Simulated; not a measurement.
# C4O8, RPBE: a self-consistent calculation at fixed positions

Program: an electronic-structure code (development build), plane waves with its own PAW datasets. The cell is strained, with displaced atoms. It was generated, and needn't be a real material.

## Input

Lengths are in Å, energies in eV and positions fractional. Keys for the starting density, mixing and convergence are left out.

```yaml
crystal:
  lattice:
    - [5.60117414, -0.00012921, 0.01120202]
    - [-0.00012921, 5.52392576, 0.01684051]
    - [0.01120202, 0.01684051, 5.55738107]
  atoms:
    - { symbol: C, position: [0.00425571, 0.99983156, 0.98594666] }
    - { symbol: C, position: [0.49784358, 0.98983174, 0.50266099] }
    - { symbol: C, position: [0.49674657, 0.49170538, 0.00725684] }
    - { symbol: C, position: [0.00709565, 0.48960478, 0.49783612] }
    - { symbol: O, position: [0.10262745, 0.11862979, 0.1067782] }
    - { symbol: O, position: [0.381498, 0.9107855, 0.60294231] }
    - { symbol: O, position: [0.61201803, 0.3948839, 0.88840789] }
    - { symbol: O, position: [0.89044239, 0.62052579, 0.38611166] }
    - { symbol: O, position: [0.88857236, 0.88044211, 0.90287752] }
    - { symbol: O, position: [0.60374118, 0.12067178, 0.39998715] }
    - { symbol: O, position: [0.37584419, 0.6250302, 0.11147389] }
    - { symbol: O, position: [0.10430886, 0.38602763, 0.6189134] }
kpoints:
  mp_grid: { grid: [3, 3, 3], shift: [0.5, 0.0, 0.5] }
magnetization:
  spin_polarized: false
scf:
  occupations: { method: gaussian, width: 0.0279 }
  lower_state_search: "off"
hamiltonian:
  pseudopotentials: { kind: paw }
  xc: rpbe
basis:
  ecutwfc: 420
```

## Result

- Free energy: -5551.9639 eV per cell, -462.6637 eV per atom (its zero depends on the PAW datasets)
- Energy extrapolated to zero smearing: -5551.9639 eV per cell
- Valence electrons: 64
- k-points at the start of the run: 14
- Spin: not polarised

Electrons near each atom are the smooth valence density's integral over a sphere (radii in Å: C 1.06, O 0.95). The spheres may overlap, only waves up to 11 Å⁻¹ are summed, and the values aren't ionic charges.

| Atom | Electrons |
|---|---|
| C 1 | 7.17 |
| C 2 | 7.67 |
| C 3 | 6.60 |
| C 4 | 6.80 |
| O 5 | 6.20 |
| O 6 | 6.50 |
| O 7 | 6.22 |
| O 8 | 6.06 |
| O 9 | 6.31 |
| O 10 | 6.22 |
| O 11 | 6.05 |
| O 12 | 6.30 |

Long-wave Fourier components of the smooth valence density, as its integral over the cell times exp(-iG·r), in electrons:

| h k l | d, Å | Re | Im |
|---|---|---|---|
| 1 0 0 | 5.601 | 0.71 | -0.61 |
| 0 0 1 | 5.557 | 0.18 | -0.04 |
| 0 1 0 | 5.524 | 0.38 | -0.31 |
| 1 0 1 | 3.953 | 0.98 | 0.19 |
| 1 0 -1 | 3.937 | 1.10 | 0.04 |
| 1 -1 0 | 3.933 | -0.53 | -0.94 |
| 1 1 0 | 3.933 | -0.63 | -0.12 |
| 0 1 1 | 3.930 | 0.32 | 1.07 |
| 0 1 -1 | 3.906 | -1.70 | 0.70 |
| 1 1 1 | 3.221 | 25.8 | -0.40 |
| 1 -1 -1 | 3.213 | 24.9 | 0.86 |
| 1 -1 1 | 3.208 | 25.8 | 1.26 |
| 1 1 -1 | 3.200 | 24.8 | 0.64 |
| 2 0 0 | 2.801 | 13.7 | 0.26 |

This state isn't known to be the ground state.
